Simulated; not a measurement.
# NP2Ni2, HSE06: a self-consistent calculation at fixed positions

Program: an electronic-structure code (development build), plane waves with its own PAW datasets. The cell is a known structure type with other elements put in, then strained and with its atoms displaced. It was generated, and needn't be a real material.

## Input

Lengths are in Å, energies in eV and positions fractional. Keys for the starting density, mixing and convergence are left out.

```yaml
crystal:
  lattice:
    - [-0.072437, 3.54628, 0.01567]
    - [3.575023, -0.072437, 0.042209]
    - [1.699954, 1.717862, -4.366433]
  atoms:
    - { symbol: "N", position: [0.981705, 0.010338, 0.0074] }
    - { symbol: P, position: [0.344397, 0.39439, 0.245128] }
    - { symbol: P, position: [0.609634, 0.588736, 0.763298] }
    - { symbol: Ni, position: [0.768369, 0.272049, 0.499079], spin: 2.0 }
    - { symbol: Ni, position: [0.227091, 0.742309, 0.502853], spin: 2.0 }
kpoints:
  mp_grid: { grid: [6, 5, 4], shift: [0, 0, 0] }
magnetization:
  spin_polarized: true
scf:
  occupations: { method: fermi_dirac, width: 0.0435 }
hamiltonian:
  pseudopotentials: { kind: paw }
  xc: hse06
basis:
  ecutwfc: 420
```

## Result

- Free energy: -13566.2237 eV per cell, -2713.2447 eV per atom (its zero depends on the PAW datasets)
- Energy extrapolated to zero smearing: -13566.2198 eV per cell
- Valence electrons: 51
- k-points at the start of the run: 62
- Spin: collinear
- Total spin moment of the cell: about 1.1 μB

Electrons near each atom are the smooth valence density's integral over a sphere (radii in Å: N 1.02, P 1.39, Ni 1.38). The spheres may overlap, only waves up to 11 Å⁻¹ are summed, and the values aren't ionic charges. The spin moments are the program's own, from other spheres that don't overlap.

| Atom | Electrons | Spin moment, μB |
|---|---|---|
| N 1 | 4.30 | 1.51 |
| P 2 | 5.72 | -0.01 |
| P 3 | 5.64 | -0.01 |
| Ni 4 | 18.88 | -0.13 |
| Ni 5 | 18.79 | -0.15 |

Long-wave Fourier components of the smooth valence density, as its integral over the cell times exp(-iG·r), in electrons:

| h k l | d, Å | Re | Im |
|---|---|---|---|
| 0 0 1 | 4.394 | -26.8 | -0.01 |
| 0 1 0 | 3.337 | -2.64 | -0.29 |
| 1 0 0 | 3.298 | 4.47 | 0.05 |
| 0 1 1 | 3.282 | 3.31 | -0.57 |
| 1 0 1 | 3.276 | -3.04 | -0.17 |
| 1 -1 0 | 2.569 | -20.1 | -0.78 |
| 1 1 1 | 2.466 | -19.3 | 1.28 |
| 0 1 -1 | 2.292 | 5.77 | -0.06 |
| 1 0 -1 | 2.268 | 0.07 | 0.51 |
| 1 0 2 | 2.248 | 5.66 | 0.15 |
| 0 1 2 | 2.239 | 1.71 | -0.26 |
| 1 -1 1 | 2.228 | 25.5 | 1.54 |
| 1 -1 -1 | 2.208 | 24.6 | 1.96 |
| 0 0 2 | 2.197 | 23.7 | -0.42 |

This state isn't known to be the ground state.
